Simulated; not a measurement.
# B2Pt6Na2, PBE: a self-consistent calculation at fixed positions

Program: an electronic-structure code (development build), plane waves with its own PAW datasets. The cell is strained, with displaced atoms. It was generated, and needn't be a real material.

## Input

Lengths are in Å, energies in eV and positions fractional. Keys for the starting density, mixing and convergence are left out.

```yaml
crystal:
  lattice:
    - [2.810087, 4.869196, -0.006361]
    - [-2.801478, 4.864226, -0.00419]
    - [-0.002154, -0.006044, 5.546724]
  atoms:
    - { symbol: B, position: [0.328002, 0.330542, 0.49791] }
    - { symbol: B, position: [0.680664, 0.645228, 0.521891] }
    - { symbol: Pt, position: [0.479908, 0.519277, 0.265774] }
    - { symbol: Pt, position: [0.519983, 0.955372, 0.180475] }
    - { symbol: Pt, position: [0.042199, 0.460809, 0.257496] }
    - { symbol: Pt, position: [0.010574, 0.516807, 0.766463] }
    - { symbol: Pt, position: [0.517785, 0.958809, 0.72194] }
    - { symbol: Pt, position: [0.510189, 0.48657, 0.775011] }
    - { symbol: Na, position: [0.007421, 0.015092, 0.010909] }
    - { symbol: Na, position: [0.997948, 0.004994, 0.481468] }
kpoints:
  mp_grid: { grid: [4, 4, 3], shift: [0.0, 0.5, 0.0] }
magnetization:
  spin_polarized: false
scf:
  occupations: { method: fermi_dirac }
  lower_state_search: "off"
hamiltonian:
  pseudopotentials: { kind: paw }
  xc: pbe
basis:
  ecutwfc: 420
```

## Result

- Free energy: -78425.6550 eV per cell, -7842.5655 eV per atom (its zero depends on the PAW datasets)
- Energy extrapolated to zero smearing: -78425.5986 eV per cell
- Valence electrons: 132
- k-points at the start of the run: 24
- Spin: not polarised

Electrons near each atom are the smooth valence density's integral over a sphere (radii in Å: B 1.15, Pt 1.40, Na 1.40). The spheres may overlap, only waves up to 11 Å⁻¹ are summed, and the values aren't ionic charges.

| Atom | Electrons |
|---|---|
| B 1 | 3.39 |
| B 2 | 3.53 |
| Pt 3 | 17.22 |
| Pt 4 | 17.00 |
| Pt 5 | 17.25 |
| Pt 6 | 17.16 |
| Pt 7 | 17.37 |
| Pt 8 | 17.10 |
| Na 9 | 8.44 |
| Na 10 | 8.38 |

Long-wave Fourier components of the smooth valence density, as its integral over the cell times exp(-iG·r), in electrons:

| h k l | d, Å | Re | Im |
|---|---|---|---|
| 0 0 1 | 5.547 | 0.93 | -0.18 |
| 1 1 0 | 4.867 | -15.5 | -2.61 |
| 1 0 0 | 4.865 | -16.0 | -2.48 |
| 0 1 0 | 4.858 | -16.6 | 5.16 |
| 1 1 -1 | 3.662 | 0.56 | 1.17 |
| 1 0 -1 | 3.661 | 3.59 | 2.32 |
| 0 1 -1 | 3.655 | 5.67 | 1.27 |
| 1 0 1 | 3.654 | -6.63 | -1.66 |
| 1 1 1 | 3.654 | -3.22 | -3.30 |
| 0 1 1 | 3.654 | 1.35 | -0.11 |
| 2 1 0 | 2.811 | -4.58 | 3.88 |
| 1 2 0 | 2.807 | -4.18 | -10.2 |
| 1 -1 0 | 2.806 | -2.84 | 13.7 |
| 0 0 2 | 2.773 | -40.0 | -2.82 |

This state isn't known to be the ground state.
